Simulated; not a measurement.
# Mg2Ge, PBE: a self-consistent calculation at fixed positions

Program: an electronic-structure code (development build), plane waves with its own PAW datasets. The cell is a crystal's, with a point defect. It was generated, and needn't be a real material.

## Input

Lengths are in Å, energies in eV and positions fractional. Keys for the starting density, mixing and convergence are left out.

```yaml
crystal:
  lattice:
    - [-0.023034, 3.015791, 3.166613]
    - [3.173037, -0.110641, 3.25422]
    - [3.028762, 2.959123, 0.033634]
  atoms:
    - { symbol: Mg, position: [0.961217, 0.032127, 0.95048] }
    - { symbol: Mg, position: [0.282082, 0.217272, 0.24332] }
    - { symbol: Ge, position: [0.734408, 0.806151, 0.743189] }
kpoints:
  mp_grid: { grid: [5, 5, 5], shift: [0.5, 0.0, 0.5] }
magnetization:
  spin_polarized: false
scf:
  occupations: { method: fermi_dirac }
  lower_state_search: "off"
hamiltonian:
  pseudopotentials: { kind: paw }
  xc: pbe
basis:
  ecutwfc: 420
```

## Result

- Free energy: -8141.5398 eV per cell, -2713.8466 eV per atom (its zero depends on the PAW datasets)
- Energy extrapolated to zero smearing: -8141.5264 eV per cell
- Valence electrons: 34
- k-points at the start of the run: 63
- Spin: not polarised

Electrons near each atom are the smooth valence density's integral over a sphere (radii in Å: Mg 1.40, Ge 1.40). The spheres may overlap, only waves up to 11 Å⁻¹ are summed, and the values aren't ionic charges.

| Atom | Electrons |
|---|---|
| Mg 1 | 9.29 |
| Mg 2 | 8.98 |
| Ge 3 | 13.00 |

Long-wave Fourier components of the smooth valence density, as its integral over the cell times exp(-iG·r), in electrons:

| h k l | d, Å | Re | Im |
|---|---|---|---|
| 0 1 0 | 3.728 | 13.0 | 1.10 |
| 1 0 0 | 3.595 | 4.80 | 5.07 |
| 1 1 1 | 3.552 | 4.51 | -0.18 |
| 0 0 1 | 3.504 | 7.03 | 5.36 |
| 1 1 0 | 3.192 | -9.69 | 2.82 |
| 0 1 1 | 3.107 | -9.18 | 2.04 |
| 1 0 1 | 3.039 | -10.6 | 3.57 |
| 1 2 1 | 2.270 | 18.8 | -1.77 |
| 1 -1 0 | 2.234 | 18.3 | 3.64 |
| 0 1 -1 | 2.218 | 18.6 | -5.03 |
| 1 0 -1 | 2.186 | 19.6 | -1.43 |
| 2 1 1 | 2.184 | 18.6 | 1.55 |
| 1 1 2 | 2.116 | 18.0 | 2.90 |
| 1 2 0 | 1.950 | 0.29 | -1.12 |

This state isn't known to be the ground state.
